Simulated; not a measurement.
# CdCN2, r2SCAN: a self-consistent calculation at fixed positions

Program: an electronic-structure code (development build), plane waves with its own PAW datasets. The cell is disordered. It was generated, and needn't be a real material.

## Input

Lengths are in Å, energies in eV and positions fractional. Keys for the starting density, mixing and convergence are left out.

```yaml
crystal:
  lattice:
    - [3.34414, 0.535664, 0.432509]
    - [-0.247293, 3.992162, 0.404919]
    - [-0.057882, -0.895481, 3.925695]
  atoms:
    - { symbol: Cd, position: [0.100866, 0.998158, 0.260624] }
    - { symbol: C, position: [0.585204, 0.084953, 0.767602] }
    - { symbol: "N", position: [0.741512, 0.561172, 0.69561] }
    - { symbol: "N", position: [0.56033, 0.45513, 0.177027] }
kpoints:
  mp_grid: { grid: [5, 5, 5], shift: [0.0, 0.5, 0.5] }
magnetization:
  spin_polarized: false
scf:
  occupations: { method: cold, width: 0.0345 }
  lower_state_search: "off"
hamiltonian:
  pseudopotentials: { kind: paw }
  xc: r2scan
basis:
  ecutwfc: 500
```

## Result

- Free energy: -9277.9323 eV per cell, -2319.4831 eV per atom (its zero depends on the PAW datasets)
- Energy extrapolated to zero smearing: -9277.9324 eV per cell
- Valence electrons: 34
- k-points at the start of the run: 63
- Spin: not polarised

Electrons near each atom are the smooth valence density's integral over a sphere (radii in Å: Cd 1.40, C 1.06, N 1.02). The spheres may overlap, only waves up to 11 Å⁻¹ are summed, and the values aren't ionic charges.

| Atom | Electrons |
|---|---|
| Cd 1 | 18.49 |
| C 2 | 3.13 |
| N 3 | 4.27 |
| N 4 | 4.35 |

Long-wave Fourier components of the smooth valence density, as the integral over the cell of the density times exp(-iG·r), in electrons:

| h k l | d, Å | Re | Im |
|---|---|---|---|
| 0 0 1 | 3.981 | -0.34 | -12.6 |
| 0 1 0 | 3.962 | 10.5 | -0.87 |
| 1 0 0 | 3.381 | 6.06 | -2.54 |
| 0 1 -1 | 3.013 | -0.32 | 10.6 |
| 1 1 0 | 2.737 | 11.3 | -8.73 |
| 1 0 1 | 2.698 | -12.0 | -9.20 |
| 0 1 1 | 2.641 | -1.71 | -11.4 |
| 1 0 -1 | 2.471 | 7.42 | 8.67 |
| 1 -1 0 | 2.433 | 10.6 | -10.7 |
| 1 1 -1 | 2.275 | 6.18 | 13.5 |
| 1 1 1 | 2.236 | -4.89 | -10.9 |
| 1 -1 1 | 2.224 | -5.86 | -9.89 |
| 0 0 2 | 1.991 | -12.9 | -1.48 |
| 0 2 0 | 1.981 | 12.7 | -1.03 |

This state isn't known to be the ground state.
